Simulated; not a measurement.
# O6Nd2H6, PBE: a self-consistent calculation at fixed positions

Program: an electronic-structure code (development build), plane waves with its own PAW datasets. The cell is a known structure type with other elements put in, then strained and with its atoms displaced. It was generated, and needn't be a real material.

## Input

Lengths are in Å, energies in eV and positions fractional. Keys for the starting density, mixing and convergence are left out.

```yaml
crystal:
  lattice:
    - [6.534812, 0.056173, 0.193626]
    - [-3.218759, 5.440758, -0.077727]
    - [0.109791, 0.012496, 3.695298]
  atoms:
    - { symbol: O, position: [0.391112, 0.306466, 0.238142] }
    - { symbol: O, position: [0.082815, 0.391447, 0.760143] }
    - { symbol: O, position: [0.692082, 0.085001, 0.247182] }
    - { symbol: O, position: [0.60316, 0.690947, 0.753031] }
    - { symbol: O, position: [0.919271, 0.612187, 0.258126] }
    - { symbol: O, position: [0.311172, 0.917481, 0.76133] }
    - { symbol: Nd, position: [0.331638, 0.668044, 0.250339] }
    - { symbol: Nd, position: [0.664574, 0.335138, 0.749493] }
    - { symbol: H, position: [0.272434, 0.138521, 0.240175] }
    - { symbol: H, position: [0.148155, 0.282395, 0.753662] }
    - { symbol: H, position: [0.861909, 0.137087, 0.261151] }
    - { symbol: H, position: [0.725586, 0.860593, 0.737987] }
    - { symbol: H, position: [0.862522, 0.72074, 0.247417] }
    - { symbol: H, position: [0.133128, 0.857908, 0.741773] }
kpoints:
  mp_grid: { grid: [3, 4, 5], shift: [0.5, 0.5, 0.5] }
magnetization:
  spin_polarized: false
scf:
  occupations: { method: fermi_dirac }
  lower_state_search: "off"
hamiltonian:
  pseudopotentials: { kind: paw }
  xc: pbe
basis:
  ecutwfc: 420
```

## Result

- Free energy: -18169.2836 eV per cell, -1297.8060 eV per atom (its zero depends on the PAW datasets)
- Energy extrapolated to zero smearing: -18168.6690 eV per cell
- Valence electrons: 70
- k-points at the start of the run: 30
- Spin: not polarised

Electrons near each atom are the smooth valence density's integral over a sphere (radii in Å: O 0.95, Nd 1.40, H 0.66). The spheres may overlap, only waves up to 11 Å⁻¹ are summed, and the values aren't ionic charges.

| Atom | Electrons |
|---|---|
| O 1 | 5.87 |
| O 2 | 5.83 |
| O 3 | 5.83 |
| O 4 | 5.86 |
| O 5 | 5.88 |
| O 6 | 5.80 |
| Nd 7 | 11.47 |
| Nd 8 | 11.47 |
| H 9 | 1.11 |
| H 10 | 1.04 |
| H 11 | 1.00 |
| H 12 | 1.07 |
| H 13 | 1.16 |
| H 14 | 0.90 |

Long-wave Fourier components of the smooth valence density, as its integral over the cell times exp(-iG·r), in electrons:

| h k l | d, Å | Re | Im |
|---|---|---|---|
| 1 0 0 | 5.647 | -12.3 | -0.33 |
| 1 -1 0 | 5.562 | -12.2 | -0.14 |
| 0 1 0 | 5.468 | -12.0 | 0.11 |
| 0 0 1 | 3.690 | 0.89 | -0.02 |
| 2 -1 0 | 3.263 | 2.81 | 0.16 |
| 1 1 0 | 3.206 | 2.62 | 0.17 |
| 1 0 1 | 3.169 | -4.41 | -1.16 |
| 1 -2 0 | 3.159 | 2.46 | 0.39 |
| 1 -1 1 | 3.144 | 3.75 | 0.37 |
| 0 1 1 | 3.068 | 3.87 | -0.77 |
| 0 1 -1 | 3.050 | -3.56 | -0.25 |
| 1 0 -1 | 3.015 | 3.12 | -0.35 |
| 1 -1 -1 | 3.010 | -3.24 | -0.03 |
| 2 0 0 | 2.823 | -7.34 | 0.00 |

This state isn't known to be the ground state.
